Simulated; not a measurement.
# Tl5Y2, r2SCAN: a self-consistent calculation at fixed positions

Program: an electronic-structure code (development build), plane waves with its own PAW datasets. The cell is a crystal's, with a point defect. It was generated, and needn't be a real material.

## Input

Lengths are in Å, energies in eV and positions fractional. Keys for the starting density, mixing and convergence are left out.

```yaml
crystal:
  lattice:
    - [4.867248, -0.019602, -4.699718]
    - [0.022326, 4.585351, 0.041928]
    - [4.529121, 0.064254, 4.361592]
  atoms:
    - { symbol: Tl, position: [0.212798, 0.524878, 0.75127] }
    - { symbol: Tl, position: [0.748146, 0.531571, 0.270366] }
    - { symbol: Tl, position: [0.487667, 0.027911, 0.994138] }
    - { symbol: Tl, position: [0.230552, 0.480479, 0.232604] }
    - { symbol: Tl, position: [0.762991, 0.422346, 0.799341] }
    - { symbol: "Y", position: [0.982388, 0.934698, 0.039598] }
    - { symbol: "Y", position: [0.51771, 0.95418, 0.487186] }
kpoints:
  mp_grid: { grid: [3, 4, 3], shift: [0.0, 0.0, 0.5] }
magnetization:
  spin_polarized: false
scf:
  occupations: { method: gaussian, width: 0.013 }
  lower_state_search: "off"
hamiltonian:
  pseudopotentials: { kind: paw }
  xc: r2scan
basis:
  ecutwfc: 500
```

## Result

- Free energy: -65012.8138 eV per cell, -9287.5448 eV per atom (its zero depends on the PAW datasets)
- Energy extrapolated to zero smearing: -65012.8138 eV per cell
- Valence electrons: 87
- k-points at the start of the run: 19
- Spin: not polarised

Electrons near each atom are the smooth valence density's integral over a sphere (radii in Å: Tl 1.40, Y 1.40). The spheres may overlap, only waves up to 11 Å⁻¹ are summed, and the values aren't ionic charges.

| Atom | Electrons |
|---|---|
| Tl 1 | 11.37 |
| Tl 2 | 11.52 |
| Tl 3 | 11.41 |
| Tl 4 | 11.41 |
| Tl 5 | 11.42 |
| Y 6 | 8.92 |
| Y 7 | 8.81 |

Long-wave Fourier components of the smooth valence density, as its integral over the cell times exp(-iG·r), in electrons:

| h k l | d, Å | Re | Im |
|---|---|---|---|
| 1 0 0 | 6.761 | -6.46 | 1.52 |
| 0 0 1 | 6.283 | 14.0 | -2.91 |
| 1 0 1 | 4.688 | 6.29 | 0.15 |
| 0 1 0 | 4.585 | -13.6 | 1.23 |
| 1 0 -1 | 4.521 | 4.87 | -0.53 |
| 1 -1 0 | 3.806 | -14.2 | -0.66 |
| 1 1 0 | 3.783 | -10.3 | 3.54 |
| 0 1 1 | 3.740 | 9.75 | -2.82 |
| 0 1 -1 | 3.668 | 1.77 | -1.73 |
| 2 0 0 | 3.381 | -10.9 | -3.13 |
| 1 1 1 | 3.296 | 3.29 | 8.75 |
| 1 -1 1 | 3.261 | 0.66 | -15.3 |
| 1 -1 -1 | 3.250 | 2.46 | 3.64 |
| 1 1 -1 | 3.189 | 3.83 | -0.33 |

This state isn't known to be the ground state.
